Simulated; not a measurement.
# Pr4Pd2P4O2, r2SCAN: a self-consistent calculation at fixed positions

Program: an electronic-structure code (development build), plane waves with its own PAW datasets. The cell is a known structure type with other elements put in, then strained and with its atoms displaced. It was generated, and needn't be a real material.

## Input

Lengths are in Å, energies in eV and positions fractional. Keys for the starting density, mixing and convergence are left out.

```yaml
crystal:
  lattice:
    - [-0.005192, 4.18714, 0.001349]
    - [7.40008, -2.102802, 0.012326]
    - [-1.018283, 2.092426, -7.464737]
  atoms:
    - { symbol: Pr, position: [0.133418, 0.935464, 0.681965] }
    - { symbol: Pr, position: [0.869279, 0.038977, 0.303121] }
    - { symbol: Pr, position: [0.174936, 0.611857, 0.27175] }
    - { symbol: Pr, position: [0.836293, 0.399165, 0.717456] }
    - { symbol: Pd, position: [0.441456, 0.703426, 0.875985] }
    - { symbol: Pd, position: [0.590923, 0.296394, 0.108448] }
    - { symbol: P, position: [0.159917, 0.267747, 0.973017] }
    - { symbol: P, position: [0.829205, 0.745172, 0.041482] }
    - { symbol: P, position: [0.535053, 0.643399, 0.558376] }
    - { symbol: P, position: [0.476257, 0.366517, 0.460153] }
    - { symbol: O, position: [0.27807, 0.92114, 0.346509] }
    - { symbol: O, position: [0.732179, 0.074583, 0.634784] }
kpoints:
  mp_grid: { grid: [5, 3, 3], shift: [0.5, 0.0, 0.0] }
magnetization:
  spin_polarized: false
scf:
  occupations: { method: fermi_dirac }
  lower_state_search: standard
hamiltonian:
  pseudopotentials: { kind: paw }
  xc: r2scan
basis:
  ecutwfc: 500
```

## Result

- Free energy: -45952.6011 eV per cell, -3829.3834 eV per atom (its zero depends on the PAW datasets)
- Energy extrapolated to zero smearing: -45952.0109 eV per cell
- Valence electrons: 120
- k-points at the start of the run: 23
- Spin: not polarised

Electrons near each atom are the smooth valence density's integral over a sphere (radii in Å: Pr 1.40, Pd 1.40, P 1.39, O 0.95). The spheres may overlap, only waves up to 11 Å⁻¹ are summed, and the values aren't ionic charges.

| Atom | Electrons |
|---|---|
| Pr 1 | 10.37 |
| Pr 2 | 10.43 |
| Pr 3 | 10.43 |
| Pr 4 | 10.42 |
| Pd 5 | 17.55 |
| Pd 6 | 17.50 |
| P 7 | 4.74 |
| P 8 | 4.77 |
| P 9 | 4.96 |
| P 10 | 4.85 |
| O 11 | 5.72 |
| O 12 | 5.67 |

Long-wave Fourier components of the smooth valence density, as its integral over the cell times exp(-iG·r), in electrons:

| h k l | d, Å | Re | Im |
|---|---|---|---|
| 0 0 1 | 7.464 | 6.14 | 0.38 |
| 0 1 0 | 7.328 | -1.98 | 2.59 |
| 0 1 -1 | 5.627 | -3.03 | 0.58 |
| 0 1 1 | 4.905 | -22.2 | -3.26 |
| 1 -1 1 | 3.926 | -7.09 | 1.37 |
| 1 0 0 | 3.922 | -11.0 | 2.56 |
| 1 -1 0 | 3.854 | -9.74 | 0.58 |
| 1 0 1 | 3.848 | -16.1 | 0.10 |
| 0 0 2 | 3.732 | -14.4 | -2.92 |
| 0 2 0 | 3.664 | -8.12 | 2.23 |
| 0 1 -2 | 3.526 | 19.7 | -4.27 |
| 0 2 -1 | 3.483 | -24.6 | 0.83 |
| 1 -1 2 | 3.189 | -12.0 | 0.70 |
| 1 0 -1 | 3.188 | -11.9 | 3.04 |

This state isn't known to be the ground state.
